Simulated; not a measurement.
# Se2Sc2, PBE: a self-consistent calculation at fixed positions

Program: an electronic-structure code (development build), plane waves with its own PAW datasets. The cell is strained, with displaced atoms. It was generated, and needn't be a real material.

## Input

Lengths are in Å, energies in eV and positions fractional. Keys for the starting density, mixing and convergence are left out.

```yaml
crystal:
  lattice:
    - [-2.782126, 5.68207, 2.761569]
    - [2.765118, 0.006553, 2.731454]
    - [2.712034, 2.776171, 0.059636]
  atoms:
    - { symbol: Se, position: [0.247036, 0.734976, 0.565995] }
    - { symbol: Se, position: [0.809051, 0.355511, 0.42856] }
    - { symbol: Sc, position: [0.01853, 0.035795, 0.920103] }
    - { symbol: Sc, position: [0.473368, 0.612241, 0.919428] }
kpoints:
  mp_grid: { grid: [3, 6, 6], shift: [0.0, 0.5, 0.0] }
magnetization:
  spin_polarized: false
scf:
  occupations: { method: fermi_dirac }
  lower_state_search: "off"
hamiltonian:
  pseudopotentials: { kind: paw }
  xc: pbe
basis:
  ecutwfc: 420
```

## Result

- Free energy: -15214.3863 eV per cell, -3803.5966 eV per atom (its zero depends on the PAW datasets)
- Energy extrapolated to zero smearing: -15214.3434 eV per cell
- Valence electrons: 54
- k-points at the start of the run: 54
- Spin: not polarised

Electrons near each atom are the smooth valence density's integral over a sphere (radii in Å: Se 1.40, Sc 1.40). The spheres may overlap, only waves up to 11 Å⁻¹ are summed, and the values aren't ionic charges.

| Atom | Electrons |
|---|---|
| Se 1 | 15.44 |
| Se 2 | 15.24 |
| Sc 3 | 9.89 |
| Sc 4 | 9.66 |

Long-wave Fourier components of the smooth valence density, as the integral over the cell of the density times exp(-iG·r), in electrons:

| h k l | d, Å | Re | Im |
|---|---|---|---|
| 1 0 0 | 6.423 | 5.65 | -3.68 |
| 1 0 1 | 3.314 | 6.45 | -2.59 |
| 0 1 1 | 3.314 | -1.28 | 3.63 |
| 0 1 0 | 3.278 | -6.74 | 5.30 |
| 2 0 0 | 3.211 | -6.98 | 8.03 |
| 1 1 1 | 3.200 | -7.06 | 10.6 |
| 1 -1 0 | 3.189 | -11.3 | 3.44 |
| 0 0 1 | 3.108 | -8.87 | 6.05 |
| 2 0 1 | 2.806 | 29.4 | -0.77 |
| 1 -1 -1 | 2.742 | 30.6 | 1.65 |
| 1 1 0 | 2.708 | 25.7 | -12.5 |
| 2 -1 0 | 2.565 | 2.58 | -4.81 |
| 2 1 1 | 2.559 | -5.14 | 3.24 |
| 1 0 -1 | 2.466 | -11.6 | 0.84 |

This state isn't known to be the ground state.
